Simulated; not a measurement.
# Si4Tm2, PBE: a self-consistent calculation at fixed positions

Program: an electronic-structure code (development build), plane waves with its own PAW datasets. The cell matches entry 4344491 of the Crystallography Open Database, at 0.981 times its volume per atom.

## Input

Lengths are in Å, energies in eV and positions fractional. Keys for the starting density, mixing and convergence are left out.

```yaml
crystal:
  lattice:
    - [1.87268303, 3.24358636, 0.0]
    - [5.6180491, -3.24358636, 0.0]
    - [0.0, 0.0, 4.0434058]
  atoms:
    - { symbol: Si, position: [0.0, 0.3333, 0.5] }
    - { symbol: Si, position: [0.5, 0.8333, 0.5] }
    - { symbol: Si, position: [0.49995, 0.16665, 0.5] }
    - { symbol: Si, position: [0.99995, 0.66665, 0.5] }
    - { symbol: Tm, position: [0.0, 0.0, 0.0], spin: 2.0 }
    - { symbol: Tm, position: [0.5, 0.5, 0.0], spin: -2.0 }
kpoints:
  mp_grid: { grid: [5, 3, 5], shift: [0.0, 0.0, 0.0] }
magnetization:
  spin_polarized: true
scf:
  occupations: { method: fermi_dirac }
hamiltonian:
  pseudopotentials: { kind: paw }
  xc: pbe
basis:
  ecutwfc: 420
```

## Result

- Free energy: -28368.4499 eV per cell, -4728.0750 eV per atom (its zero depends on the PAW datasets)
- Energy extrapolated to zero smearing: -28368.2612 eV per cell
- Valence electrons: 62
- k-points at the start of the run: 24
- Spin: collinear
- Total spin moment of the cell: about 0.0 μB

Electrons near each atom are the smooth valence density's integral over a sphere (radii in Å: Si 1.40, Tm 1.40). The spheres may overlap, only waves up to 11 Å⁻¹ are summed, and the values aren't ionic charges. The spin moments are the program's own, from other spheres that don't overlap.

| Atom | Electrons | Spin moment, μB |
|---|---|---|
| Si 1 | 4.12 | 0.00 |
| Si 2 | 4.12 | 0.00 |
| Si 3 | 4.12 | 0.00 |
| Si 4 | 4.12 | 0.00 |
| Tm 5 | 21.11 | 1.22 |
| Tm 6 | 21.11 | -1.23 |

Long-wave Fourier components of the smooth valence density, as its integral over the cell times exp(-iG·r), in electrons:

| h k l | d, Å | Re | Im |
|---|---|---|---|
| 0 0 1 | 4.043 | 28.4 | 0.00 |
| 1 -1 0 | 3.244 | 30.2 | 0.00 |
| 0 2 0 | 3.244 | 30.2 | 0.00 |
| 1 1 0 | 3.244 | 30.2 | 0.00 |
| 1 -1 1 | 2.530 | 29.4 | 0.00 |
| 1 -1 -1 | 2.530 | 29.4 | 0.00 |
| 0 2 1 | 2.530 | 29.4 | 0.00 |
| 0 2 -1 | 2.530 | 29.4 | 0.00 |
| 1 1 1 | 2.530 | 29.4 | 0.00 |
| 1 1 -1 | 2.530 | 29.4 | 0.00 |
| 0 0 2 | 2.022 | 23.6 | 0.00 |
| 1 -3 0 | 1.873 | 21.3 | 0.00 |
| 2 0 0 | 1.873 | 21.3 | 0.00 |
| 1 3 0 | 1.873 | 21.3 | 0.00 |

This state isn't known to be the ground state. An open f shell has many self-consistent states, and a run often ends in a higher one.
